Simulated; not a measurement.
# RbCeSe2, a composed functional: a self-consistent calculation at fixed positions

Program: an electronic-structure code (development build), plane waves with its own PAW datasets. The cell is a known structure type with other elements put in, at an estimated volume. It was generated, and needn't be a real material.

## Input

Lengths are in Å, energies in eV and positions fractional. Keys for the starting density, mixing and convergence are left out.

```yaml
crystal:
  lattice:
    - [2.11630658, 3.6655495, 0.0]
    - [-2.11630658, 3.6655495, 0.0]
    - [-2.11630658, 1.22184654, 7.78947985]
  atoms:
    - { symbol: Rb, position: [0.5, 0.0, 0.5] }
    - { symbol: Ce, position: [0.0, 0.0, 0.0], spin: 1.0 }
    - { symbol: Se, position: [0.2653, 0.4694, 0.7959] }
    - { symbol: Se, position: [0.7347, 0.5306, 0.2041] }
kpoints:
  mp_grid: { grid: [5, 5, 3], shift: [0, 0, 0] }
magnetization:
  spin_polarized: true
scf:
  occupations: { method: fermi_dirac, width: 0.0234 }
hamiltonian:
  pseudopotentials: { kind: paw }
  xc:
    exchange: pbe
    correlation: pbe
    exx: { coeff: 0.309, omega: 0.325 }
basis:
  ecutwfc: 420
```

## Result

- Free energy: -20799.7657 eV per cell, -5199.9414 eV per atom (its zero depends on the PAW datasets)
- Energy extrapolated to zero smearing: -20799.7657 eV per cell
- Valence electrons: 53
- k-points at the start of the run: 24
- Spin: collinear
- Total spin moment of the cell: about 1.0 μB

Electrons near each atom are the smooth valence density's integral over a sphere (radii in Å: Rb 1.40, Ce 1.40, Se 1.40). The spheres may overlap, only waves up to 11 Å⁻¹ are summed, and the values aren't ionic charges. The spin moments are the program's own, from other spheres that don't overlap.

| Atom | Electrons | Spin moment, μB |
|---|---|---|
| Rb 1 | 7.48 | 0.00 |
| Ce 2 | 9.24 | 0.99 |
| Se 3 | 15.21 | -0.01 |
| Se 4 | 15.21 | -0.01 |

Long-wave Fourier components of the smooth valence density, as its integral over the cell times exp(-iG·r), in electrons:

| h k l | d, Å | Re | Im |
|---|---|---|---|
| 0 0 1 | 7.790 | 10.9 | 0.00 |
| 0 0 2 | 3.895 | -9.35 | 0.00 |
| 1 0 0 | 3.621 | -1.58 | 0.00 |
| 0 1 1 | 3.621 | -1.58 | 0.00 |
| 1 1 0 | 3.621 | -1.58 | 0.00 |
| 0 1 0 | 3.498 | -12.9 | 0.00 |
| 1 0 -1 | 3.498 | -12.9 | 0.00 |
| 1 1 1 | 3.498 | -12.9 | 0.00 |
| 0 1 2 | 3.105 | 30.0 | 0.00 |
| 1 0 1 | 3.105 | 30.0 | 0.00 |
| 1 1 -1 | 3.105 | 30.0 | 0.00 |
| 0 1 -1 | 2.884 | -9.54 | 0.00 |
| 1 0 -2 | 2.884 | -9.54 | 0.00 |
| 1 1 2 | 2.884 | -9.54 | 0.00 |

This state isn't known to be the ground state. An open f shell has many self-consistent states, and a run often ends in a higher one.
